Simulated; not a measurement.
# Ca2Pr2Ge2, PBE +U: a self-consistent calculation at fixed positions

Program: an electronic-structure code (development build), plane waves with its own PAW datasets. The cell is a known structure type with other elements put in, then strained and with its atoms displaced. It was generated, and needn't be a real material.

## Input

Lengths are in Å, energies in eV and positions fractional. Keys for the starting density, mixing and convergence are left out.

```yaml
crystal:
  lattice:
    - [4.363799, -0.046054, -0.031235]
    - [-0.046054, 4.412908, 0.080901]
    - [-0.059724, 0.154689, 8.326921]
  atoms:
    - { symbol: Ca, position: [0.747928, 0.267868, 0.985169], spin: 0.0 }
    - { symbol: Ca, position: [0.27836, 0.787487, 0.993468], spin: 0.0 }
    - { symbol: Pr, position: [0.234831, 0.229541, 0.642131], spin: 2.0 }
    - { symbol: Pr, position: [0.770627, 0.713536, 0.346253], spin: 2.0 }
    - { symbol: Ge, position: [0.260895, 0.259006, 0.218753], spin: 0.0 }
    - { symbol: Ge, position: [0.765792, 0.745036, 0.776582], spin: 0.0 }
kpoints:
  mp_grid: { grid: [4, 4, 2], shift: [0.5, 0.0, 0.5] }
magnetization:
  spin_polarized: true
scf:
  occupations: { method: cold, width: 0.0384 }
hamiltonian:
  pseudopotentials: { kind: paw }
  xc: pbe
  hubbard:
    projectors: all-electron-ortho-atomic
    sites: [{ species: Pr, l: f, u: 5.59, j: 0.55 }]
basis:
  ecutwfc: 420
```

## Result

- Free energy: -26094.2747 eV per cell, -4349.0458 eV per atom (its zero depends on the PAW datasets)
- Energy extrapolated to zero smearing: -26094.2748 eV per cell
- Valence electrons: 74
- k-points at the start of the run: 16
- Spin: collinear
- Total spin moment of the cell: about 6.0 μB

Electrons near each atom are the smooth valence density's integral over a sphere (radii in Å: Ca 1.40, Pr 1.40, Ge 1.40). The spheres may overlap, only waves up to 11 Å⁻¹ are summed, and the values aren't ionic charges. The spin moments are the program's own, from other spheres that don't overlap.

| Atom | Electrons | Spin moment, μB |
|---|---|---|
| Ca 1 | 8.70 | 0.05 |
| Ca 2 | 8.68 | 0.06 |
| Pr 3 | 10.34 | 2.31 |
| Pr 4 | 10.33 | 2.30 |
| Ge 5 | 13.02 | -0.07 |
| Ge 6 | 13.08 | -0.06 |

Long-wave Fourier components of the smooth valence density, as its integral over the cell times exp(-iG·r), in electrons:

| h k l | d, Å | Re | Im |
|---|---|---|---|
| 0 0 1 | 8.322 | 9.26 | 0.79 |
| 0 1 0 | 4.410 | -0.99 | -0.30 |
| 1 0 0 | 4.363 | 0.85 | 0.05 |
| 0 0 2 | 4.161 | -12.0 | 0.94 |
| 0 1 1 | 3.957 | -8.65 | 2.55 |
| 1 0 -1 | 3.886 | 7.98 | -1.32 |
| 1 0 1 | 3.842 | -12.5 | 1.75 |
| 0 1 -1 | 3.839 | 10.7 | -2.32 |
| 1 -1 0 | 3.134 | 19.6 | -4.71 |
| 0 1 2 | 3.083 | -15.5 | -2.93 |
| 1 1 0 | 3.070 | -19.8 | -2.78 |
| 1 0 -2 | 3.032 | 16.5 | -1.59 |
| 1 0 2 | 2.991 | -19.7 | -0.31 |
| 0 1 -2 | 2.973 | 18.4 | 0.81 |

This state isn't known to be the ground state. An open f shell has many self-consistent states, and a run often ends in a higher one.
